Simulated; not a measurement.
# S8Sb8I8, r2SCAN: a self-consistent calculation at fixed positions

Program: an electronic-structure code (development build), plane waves with its own PAW datasets. The cell is strained, with displaced atoms. It was generated, and needn't be a real material.

## Input

Lengths are in Å, energies in eV and positions fractional. Keys for the starting density, mixing and convergence are left out.

```yaml
crystal:
  lattice:
    - [8.714054, -0.011616, 0.015782]
    - [-0.013811, 10.132052, 0.125389]
    - [0.015189, 0.1015, 8.387908]
  atoms:
    - { symbol: S, position: [0.838493, 0.056853, 0.119968] }
    - { symbol: S, position: [0.831958, 0.048354, 0.628677] }
    - { symbol: S, position: [0.16331, 0.95611, 0.377036] }
    - { symbol: S, position: [0.155314, 0.948714, 0.87437] }
    - { symbol: S, position: [0.33801, 0.442601, 0.130544] }
    - { symbol: S, position: [0.33724, 0.457128, 0.619511] }
    - { symbol: S, position: [0.666847, 0.539125, 0.369022] }
    - { symbol: S, position: [0.651968, 0.538649, 0.876202] }
    - { symbol: Sb, position: [0.120175, 0.120484, 0.11666] }
    - { symbol: Sb, position: [0.122972, 0.125283, 0.625204] }
    - { symbol: Sb, position: [0.869416, 0.865251, 0.380927] }
    - { symbol: Sb, position: [0.886029, 0.876232, 0.885162] }
    - { symbol: Sb, position: [0.622261, 0.377296, 0.129395] }
    - { symbol: Sb, position: [0.624655, 0.373355, 0.627879] }
    - { symbol: Sb, position: [0.372339, 0.622398, 0.375329] }
    - { symbol: Sb, position: [0.376556, 0.623756, 0.873932] }
    - { symbol: I, position: [0.507832, 0.830824, 0.117339] }
    - { symbol: I, position: [0.494178, 0.826555, 0.620869] }
    - { symbol: I, position: [0.499156, 0.183866, 0.372256] }
    - { symbol: I, position: [0.489053, 0.171885, 0.865482] }
    - { symbol: I, position: [0.002609, 0.675003, 0.12854] }
    - { symbol: I, position: [0.011034, 0.67394, 0.616376] }
    - { symbol: I, position: [0.992463, 0.319888, 0.371434] }
    - { symbol: I, position: [0.986501, 0.320217, 0.881038] }
kpoints:
  mp_grid: { grid: [2, 2, 2], shift: [0.0, 0.5, 0.0] }
magnetization:
  spin_polarized: false
scf:
  occupations: { method: fermi_dirac }
  lower_state_search: "off"
hamiltonian:
  pseudopotentials: { kind: paw }
  xc: r2scan
basis:
  ecutwfc: 500
```

## Result

- Free energy: -119471.3315 eV per cell, -4977.9721 eV per atom (its zero depends on the PAW datasets)
- Energy extrapolated to zero smearing: -119471.3314 eV per cell
- Valence electrons: 304
- k-points at the start of the run: 4
- Spin: not polarised

Electrons near each atom are the smooth valence density's integral over a sphere (radii in Å: S 1.32, Sb 1.40, I 1.40). The spheres may overlap, only waves up to 11 Å⁻¹ are summed, and the values aren't ionic charges.

| Atom | Electrons |
|---|---|
| S 1 | 5.21 |
| S 2 | 5.17 |
| S 3 | 5.18 |
| S 4 | 5.29 |
| S 5 | 5.21 |
| S 6 | 5.22 |
| S 7 | 5.21 |
| S 8 | 5.27 |
| Sb 9 | 12.84 |
| Sb 10 | 12.78 |
| Sb 11 | 12.74 |
| Sb 12 | 12.87 |
| Sb 13 | 12.87 |
| Sb 14 | 12.80 |
| Sb 15 | 12.78 |
| Sb 16 | 12.80 |
| I 17 | 15.06 |
| I 18 | 15.07 |
| I 19 | 15.09 |
| I 20 | 15.07 |
| I 21 | 15.08 |
| I 22 | 15.07 |
| I 23 | 15.07 |
| I 24 | 15.08 |

Long-wave Fourier components of the smooth valence density, as the integral over the cell of the density times exp(-iG·r), in electrons:

| h k l | d, Å | Re | Im |
|---|---|---|---|
| 0 1 0 | 10.130 | 0.18 | -1.62 |
| 1 0 0 | 8.714 | 0.40 | -0.33 |
| 0 0 1 | 8.386 | 0.22 | -0.75 |
| 1 -1 0 | 6.615 | 16.5 | -1.89 |
| 1 1 0 | 6.597 | 21.5 | 0.24 |
| 0 1 1 | 6.539 | 2.73 | 1.66 |
| 0 1 -1 | 6.383 | 1.99 | -3.49 |
| 1 0 1 | 6.053 | 3.92 | -0.33 |
| 1 0 -1 | 6.031 | -1.31 | 2.47 |
| 1 1 1 | 5.233 | 1.70 | -0.49 |
| 1 -1 -1 | 5.227 | 2.62 | 2.34 |
| 1 -1 1 | 5.161 | 1.88 | -0.04 |
| 1 1 -1 | 5.138 | -1.24 | -5.04 |
| 0 2 0 | 5.065 | -36.6 | 0.78 |

This state isn't known to be the ground state.
